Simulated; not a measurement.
# Ag2Fe2S4, r2SCAN: a self-consistent calculation at fixed positions

Program: an electronic-structure code (development build), plane waves with its own PAW datasets. The cell is a crystal's, with a point defect. It was generated, and needn't be a real material.

## Input

Lengths are in Å, energies in eV and positions fractional. Keys for the starting density, mixing and convergence are left out.

```yaml
crystal:
  lattice:
    - [0.009366, 5.163726, -0.048494]
    - [5.435951, 0.009366, 0.08629]
    - [2.636577, 2.634923, -5.333241]
  atoms:
    - { symbol: Ag, position: [0.022592, 0.955591, 0.997113] }
    - { symbol: Ag, position: [0.794067, 0.239717, 0.521452] }
    - { symbol: Fe, position: [0.519054, 0.508527, 0.030458] }
    - { symbol: S, position: [0.251585, 0.724046, 0.502829] }
    - { symbol: S, position: [0.372166, 0.403912, 0.759711] }
    - { symbol: Fe, position: [0.624218, 0.124868, 0.23636] }
    - { symbol: S, position: [0.90213, 0.861908, 0.720802] }
    - { symbol: S, position: [0.195421, 0.610211, 0.25679] }
kpoints:
  mp_grid: { grid: [4, 4, 4], shift: [0.0, 0.0, 0.0] }
magnetization:
  spin_polarized: false
scf:
  occupations: { method: tetrahedron }
  lower_state_search: "off"
hamiltonian:
  pseudopotentials: { kind: paw }
  xc: r2scan
basis:
  ecutwfc: 500
```

## Result

- Free energy: -27795.6113 eV per cell, -3474.4514 eV per atom (its zero depends on the PAW datasets)
- Valence electrons: 94
- k-points at the start of the run: 36
- Spin: not polarised

Electrons near each atom are the smooth valence density's integral over a sphere (radii in Å: Ag 1.40, Fe 1.40, S 1.32). The spheres may overlap, only waves up to 11 Å⁻¹ are summed, and the values aren't ionic charges.

| Atom | Electrons |
|---|---|
| Ag 1 | 18.23 |
| Ag 2 | 18.36 |
| Fe 3 | 16.14 |
| S 4 | 5.70 |
| S 5 | 5.39 |
| Fe 6 | 15.56 |
| S 7 | 5.73 |
| S 8 | 5.93 |

Long-wave Fourier components of the smooth valence density, as its integral over the cell times exp(-iG·r), in electrons:

| h k l | d, Å | Re | Im |
|---|---|---|---|
| 0 0 1 | 5.349 | 10.1 | -9.80 |
| 0 1 0 | 4.909 | 7.60 | -13.0 |
| 0 1 1 | 4.783 | -4.01 | 10.8 |
| 1 0 1 | 4.684 | 1.01 | 1.04 |
| 1 0 0 | 4.617 | -1.61 | 15.6 |
| 1 1 1 | 3.750 | 18.3 | 2.46 |
| 1 -1 0 | 3.736 | 0.09 | 0.18 |
| 1 -1 1 | 3.115 | 37.5 | 4.95 |
| 1 1 0 | 3.083 | 40.8 | 16.9 |
| 1 1 2 | 3.058 | 37.2 | -28.4 |
| 0 1 -1 | 3.026 | 6.05 | 17.0 |
| 1 -1 -1 | 3.013 | 35.2 | -25.4 |
| 1 0 2 | 2.960 | 18.1 | 7.95 |
| 0 1 2 | 2.939 | -7.27 | 2.39 |

This state isn't known to be the ground state.
